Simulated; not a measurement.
# Si4Tb2, PBE: a self-consistent calculation at fixed positions

Program: an electronic-structure code (development build), plane waves with its own PAW datasets. The cell is a known structure type with other elements put in, then strained and with its atoms displaced. It was generated, and needn't be a real material.

## Input

Lengths are in Å, energies in eV and positions fractional. Keys for the starting density, mixing and convergence are left out.

```yaml
crystal:
  lattice:
    - [-7.3e-05, 4.032384, 0.00017]
    - [4.032377, -7.3e-05, -5.6e-05]
    - [2.016249, 2.015861, -6.972982]
  atoms:
    - { symbol: Si, position: [0.41982, 0.432592, 0.164705] }
    - { symbol: Si, position: [0.177732, 0.666948, 0.665174] }
    - { symbol: Si, position: [0.337368, 0.841411, 0.33403] }
    - { symbol: Si, position: [0.580243, 0.577582, 0.837597] }
    - { symbol: Tb, position: [0.995439, 0.004327, 0.001055] }
    - { symbol: Tb, position: [0.745007, 0.245894, 0.501285] }
kpoints:
  mp_grid: { grid: [5, 5, 3], shift: [0.0, 0.0, 0.0] }
magnetization:
  spin_polarized: false
scf:
  occupations: { method: fermi_dirac }
  lower_state_search: "off"
hamiltonian:
  pseudopotentials: { kind: paw }
  xc: pbe
basis:
  ecutwfc: 420
```

## Result

- Free energy: -22424.6298 eV per cell, -3737.4383 eV per atom (its zero depends on the PAW datasets)
- Energy extrapolated to zero smearing: -22423.8695 eV per cell
- Valence electrons: 54
- k-points at the start of the run: 38
- Spin: not polarised

Electrons near each atom are the smooth valence density's integral over a sphere (radii in Å: Si 1.40, Tb 1.40). The spheres may overlap, only waves up to 11 Å⁻¹ are summed, and the values aren't ionic charges.

| Atom | Electrons |
|---|---|
| Si 1 | 3.67 |
| Si 2 | 3.64 |
| Si 3 | 3.65 |
| Si 4 | 3.65 |
| Tb 5 | 16.94 |
| Tb 6 | 16.94 |

Long-wave Fourier components of the smooth valence density, as its integral over the cell times exp(-iG·r), in electrons:

| h k l | d, Å | Re | Im |
|---|---|---|---|
| 0 0 1 | 6.973 | 0.07 | -0.01 |
| 1 0 0 | 3.874 | 9.89 | 10.9 |
| 0 1 1 | 3.874 | 10.3 | 10.1 |
| 0 1 0 | 3.874 | 10.9 | -10.8 |
| 1 0 1 | 3.874 | 11.0 | -10.2 |
| 0 0 2 | 3.486 | 22.9 | -0.37 |
| 1 0 -1 | 3.046 | 12.1 | -11.2 |
| 0 1 2 | 3.046 | 11.9 | -12.1 |
| 0 1 -1 | 3.046 | 11.1 | 11.5 |
| 1 0 2 | 3.046 | 11.5 | 11.9 |
| 1 -1 0 | 2.851 | -0.01 | 0.67 |
| 1 1 1 | 2.851 | 0.02 | -0.55 |
| 1 -1 -1 | 2.639 | 22.2 | 0.80 |
| 1 1 0 | 2.639 | 22.3 | 0.54 |

This state isn't known to be the ground state.
